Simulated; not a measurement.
# S8Lu4Cu4Co2F4, a composed functional +U: a self-consistent calculation at fixed positions

Program: an electronic-structure code (development build), plane waves with its own PAW datasets. The cell is a stack of two films. It was generated, and needn't be a real material.

## Input

Lengths are in Å, energies in eV and positions fractional. Keys for the starting density, mixing and convergence are left out.

```yaml
crystal:
  lattice:
    - [3.717668, 0.02627, -0.057693]
    - [0.047715, 6.69855, 0.056977]
    - [-0.288375, 0.156797, 18.004507]
  atoms:
    - { symbol: S, position: [0.272688, 0.718601, 0.442979] }
    - { symbol: S, position: [0.751105, 0.20547, 0.10824] }
    - { symbol: S, position: [0.251651, 0.69438, 0.043845] }
    - { symbol: S, position: [0.753026, 0.196046, 0.498504] }
    - { symbol: S, position: [0.268917, 0.176731, 0.304557] }
    - { symbol: S, position: [0.754802, 0.678962, 0.242508] }
    - { symbol: S, position: [0.249186, 0.223873, 0.702007] }
    - { symbol: S, position: [0.771398, 0.729975, 0.63757] }
    - { symbol: Lu, position: [0.27102, 0.449413, 0.181384] }
    - { symbol: Lu, position: [0.741522, 0.951845, 0.36429] }
    - { symbol: Lu, position: [0.251306, 0.965924, 0.578278] }
    - { symbol: Lu, position: [0.735376, 0.45793, 0.760569] }
    - { symbol: Cu, position: [0.261289, 0.342528, 0.424528] }
    - { symbol: Cu, position: [0.768562, 0.84434, 0.120225] }
    - { symbol: Cu, position: [0.255945, 0.057159, 0.03368] }
    - { symbol: Cu, position: [0.764611, 0.560462, 0.521403] }
    - { symbol: Co, position: [0.560396, 0.194763, 0.847906] }
    - { symbol: Co, position: [0.070848, 0.690962, 0.850055] }
    - { symbol: F, position: [0.568427, 0.198338, 0.953522] }
    - { symbol: F, position: [0.06085, 0.395607, 0.848566] }
    - { symbol: F, position: [0.557702, 0.696608, 0.917868] }
    - { symbol: F, position: [0.062255, 0.994895, 0.849327] }
kpoints:
  mp_grid: { grid: [5, 3, 1], shift: [0.0, 0.5, 0.0] }
magnetization:
  spin_polarized: false
scf:
  occupations: { method: gaussian, width: 0.0103 }
  lower_state_search: "off"
hamiltonian:
  pseudopotentials: { kind: paw }
  xc: { exchange: { slater: 0.48, b88: 0.52 }, correlation: pbesol }
  hubbard:
    projectors: all-electron-ortho-atomic
    sites:
      - { species: Co, l: d, u_eff: 1.27 }
      - { species: Cu, l: d, u_eff: 4.8 }
basis:
  ecutwfc: 420
```

## Result

- Free energy: -105230.3450 eV per cell, -4783.1975 eV per atom (its zero depends on the PAW datasets)
- Energy extrapolated to zero smearing: -105230.3449 eV per cell
- Valence electrons: 286
- k-points at the start of the run: 8
- Spin: not polarised

Electrons near each atom are the smooth valence density's integral over a sphere (radii in Å: S 1.32, Lu 1.40, Cu 1.40, Co 1.39, F 0.96). The spheres may overlap, only waves up to 11 Å⁻¹ are summed, and the values aren't ionic charges.

| Atom | Electrons |
|---|---|
| S 1 | 5.32 |
| S 2 | 5.25 |
| S 3 | 5.05 |
| S 4 | 5.36 |
| S 5 | 5.36 |
| S 6 | 5.32 |
| S 7 | 5.26 |
| S 8 | 5.34 |
| Lu 9 | 22.76 |
| Lu 10 | 22.81 |
| Lu 11 | 22.76 |
| Lu 12 | 23.21 |
| Cu 13 | 18.39 |
| Cu 14 | 18.41 |
| Cu 15 | 18.34 |
| Cu 16 | 18.38 |
| Co 17 | 16.37 |
| Co 18 | 16.38 |
| F 19 | 6.63 |
| F 20 | 6.72 |
| F 21 | 6.54 |
| F 22 | 6.59 |

Eigenvalues of the Hubbard occupation matrices (for one spin):

- Cu 13 3d: 0.98 0.99 0.99 0.99 0.99
- Cu 14 3d: 0.96 0.97 0.99 0.99 0.99
- Cu 15 3d: 0.96 0.97 0.98 0.99 0.99
- Cu 16 3d: 0.98 0.98 0.99 0.99 0.99
- Co 17 3d: 0.34 0.65 0.91 0.95 0.98
- Co 18 3d: 0.35 0.70 0.89 0.95 0.97

Long-wave Fourier components of the smooth valence density, as its integral over the cell times exp(-iG·r), in electrons:

| h k l | d, Å | Re | Im |
|---|---|---|---|
| 0 0 1 | 17.996 | 2.75 | 7.68 |
| 0 0 2 | 8.998 | 12.0 | 16.4 |
| 0 1 0 | 6.697 | 2.24 | -5.06 |
| 0 1 1 | 6.313 | 10.0 | -17.8 |
| 0 1 -1 | 6.241 | -3.11 | 12.9 |
| 0 0 3 | 5.999 | -57.4 | -21.2 |
| 0 1 2 | 5.418 | 57.1 | 5.24 |
| 0 1 -2 | 5.328 | 16.9 | 11.5 |
| 0 1 3 | 4.508 | 40.6 | 6.17 |
| 0 0 4 | 4.499 | -35.6 | -29.8 |
| 0 1 -3 | 4.430 | 76.7 | -10.9 |
| 0 1 4 | 3.765 | -31.7 | -71.6 |
| 1 0 0 | 3.716 | -4.51 | -0.50 |
| 0 1 -4 | 3.705 | -65.2 | 28.5 |

This state isn't known to be the ground state.
